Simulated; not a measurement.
# C4SnCl6, a composed functional: a self-consistent calculation at fixed positions

Program: an electronic-structure code (development build), plane waves with its own PAW datasets. The system is an isolated atom, molecule or cluster in a periodic box.

## Input

Lengths are in Å, energies in eV and positions fractional. Keys for the starting density, mixing and convergence are left out.

```yaml
crystal:
  lattice:
    - [14.72966, 0.0, 0.0]
    - [0.0, 15.189114, 0.0]
    - [0.0, 0.0, 15.31966]
  atoms:
    - { symbol: C, position: [0.610456043, 0.589314163, 0.513205824] }
    - { symbol: C, position: [0.53059865, 0.521943856, 0.50368029] }
    - { symbol: C, position: [0.528055141, 0.457930582, 0.43359685] }
    - { symbol: C, position: [0.527181504, 0.395993009, 0.376307767] }
    - { symbol: Sn, position: [0.434840299, 0.523596605, 0.582945186] }
    - { symbol: Cl, position: [0.6884767, 0.570183752, 0.423618008] }
    - { symbol: Cl, position: [0.571582094, 0.697899928, 0.501702714] }
    - { symbol: Cl, position: [0.670621458, 0.571708976, 0.616189272] }
    - { symbol: Cl, position: [0.50758517, 0.302100072, 0.299525738] }
    - { symbol: Cl, position: [0.435625486, 0.628510369, 0.700474262] }
    - { symbol: Cl, position: [0.3115233, 0.412725094, 0.567901991] }
kpoints:
  mp_grid: { grid: [1, 1, 1], shift: [0, 0, 0] }
magnetization:
  spin_polarized: false
scf:
  occupations: { method: fermi_dirac, width: 0.0878 }
hamiltonian:
  pseudopotentials: { kind: paw }
  xc: { exchange: pbe, correlation: pbe, exx: { coeff: 0.078 } }
basis:
  ecutwfc: 420
```

## Result

- Free energy: -13503.6605 eV per cell, -1227.6055 eV per atom (its zero depends on the PAW datasets)
- Valence electrons: 72
- k-points at the start of the run: 1
- Spin: not polarised

Electrons near each atom are the smooth valence density's integral over a sphere (radii in Å: C 1.06, Sn 1.40, Cl 1.28). The spheres may overlap, only waves up to 11 Å⁻¹ are summed, and the values aren't ionic charges.

| Atom | Electrons |
|---|---|
| C 1 | 4.14 |
| C 2 | 4.37 |
| C 3 | 4.39 |
| C 4 | 4.05 |
| Sn 5 | 12.44 |
| Cl 6 | 6.30 |
| Cl 7 | 6.36 |
| Cl 8 | 6.28 |
| Cl 9 | 6.13 |
| Cl 10 | 6.14 |
| Cl 11 | 6.10 |

Long-wave Fourier components of the smooth valence density, as its integral over the cell times exp(-iG·r), in electrons:

| h k l | d, Å | Re | Im |
|---|---|---|---|
| 0 0 1 | 15.320 | -54.2 | 7.10 |
| 0 1 0 | 15.189 | -54.6 | 8.44 |
| 1 0 0 | 14.730 | -54.4 | 5.81 |
| 0 1 1 | 10.786 | 29.9 | -18.0 |
| 0 1 -1 | 10.786 | 55.9 | 0.15 |
| 1 0 1 | 10.618 | 47.2 | -9.78 |
| 1 0 -1 | 10.618 | 32.5 | -2.39 |
| 1 1 0 | 10.574 | 31.2 | -9.03 |
| 1 -1 0 | 10.574 | 49.1 | 1.98 |
| 1 1 1 | 8.702 | -14.9 | 16.0 |
| 1 1 -1 | 8.702 | -28.6 | 4.56 |
| 1 -1 1 | 8.702 | -58.8 | 3.48 |
| 1 -1 -1 | 8.702 | -21.6 | -9.56 |
| 0 0 2 | 7.660 | 20.5 | -11.1 |

This state isn't known to be the ground state.
